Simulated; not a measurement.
# BrNi2Fe, a composed functional +U: a self-consistent calculation at fixed positions

Program: an electronic-structure code (development build), plane waves with its own PAW datasets. The cell is disordered. It was generated, and needn't be a real material.

## Input

Lengths are in Å, energies in eV and positions fractional. Keys for the starting density, mixing and convergence are left out.

```yaml
crystal:
  lattice:
    - [3.515116, -0.37814, -0.562162]
    - [-0.309837, 3.915216, -0.02452]
    - [-0.179389, 0.364202, 4.957825]
  atoms:
    - { symbol: Br, position: [0.338709, 0.000807, 0.198566] }
    - { symbol: Ni, position: [0.13613, 0.936552, 0.684644] }
    - { symbol: Ni, position: [0.582453, 0.489777, 0.750662] }
    - { symbol: Fe, position: [0.951645, 0.434863, 0.342193] }
kpoints:
  mp_grid: { grid: [5, 5, 4], shift: [0.0, 0.5, 0.0] }
magnetization:
  spin_polarized: false
scf:
  occupations: { method: methfessel_paxton, width: 0.0482 }
  lower_state_search: "off"
hamiltonian:
  pseudopotentials: { kind: paw }
  xc: { exchange: pbe, correlation: pbe }
  hubbard:
    projectors: all-electron-ortho-atomic
    sites:
      - { species: Fe, l: d, u_eff: 6.97 }
      - { species: Ni, l: d, u_eff: 4.87 }
basis:
  ecutwfc: 420
```

## Result

- Free energy: -18931.0206 eV per cell, -4732.7552 eV per atom (its zero depends on the PAW datasets)
- Energy extrapolated to zero smearing: -18931.0207 eV per cell
- Valence electrons: 59
- k-points at the start of the run: 51
- Spin: not polarised

Electrons near each atom are the smooth valence density's integral over a sphere (radii in Å: Br 1.40, Ni 1.38, Fe 1.40). The spheres may overlap, only waves up to 11 Å⁻¹ are summed, and the values aren't ionic charges.

| Atom | Electrons |
|---|---|
| Br 1 | 6.17 |
| Ni 2 | 17.59 |
| Ni 3 | 17.45 |
| Fe 4 | 15.25 |

Eigenvalues of the Hubbard occupation matrices (for one spin):

- Ni 2 3d: 0.83 0.88 0.93 0.95 0.97
- Ni 3 3d: 0.84 0.89 0.92 0.95 0.97
- Fe 4 3d: 0.13 0.19 0.98 0.99 0.99

Long-wave Fourier components of the smooth valence density, as its integral over the cell times exp(-iG·r), in electrons:

| h k l | d, Å | Re | Im |
|---|---|---|---|
| 0 0 1 | 4.871 | -12.4 | 14.7 |
| 0 1 0 | 3.860 | -8.88 | -0.21 |
| 1 0 0 | 3.456 | 6.70 | -3.09 |
| 1 0 -1 | 3.112 | -13.5 | 13.0 |
| 0 1 1 | 3.078 | -6.30 | 4.25 |
| 0 1 -1 | 2.976 | 9.28 | -3.57 |
| 1 -1 0 | 2.827 | 3.04 | -20.8 |
| 1 -1 -1 | 2.664 | -13.6 | -20.6 |
| 1 0 1 | 2.595 | -5.69 | -9.04 |
| 0 0 2 | 2.436 | -25.8 | -0.85 |
| 1 1 0 | 2.380 | 13.3 | -18.2 |
| 1 -1 1 | 2.273 | 19.8 | 25.0 |
| 1 1 -1 | 2.237 | -4.05 | -21.3 |
| 1 0 -2 | 2.198 | 11.3 | -2.92 |

This state isn't known to be the ground state.
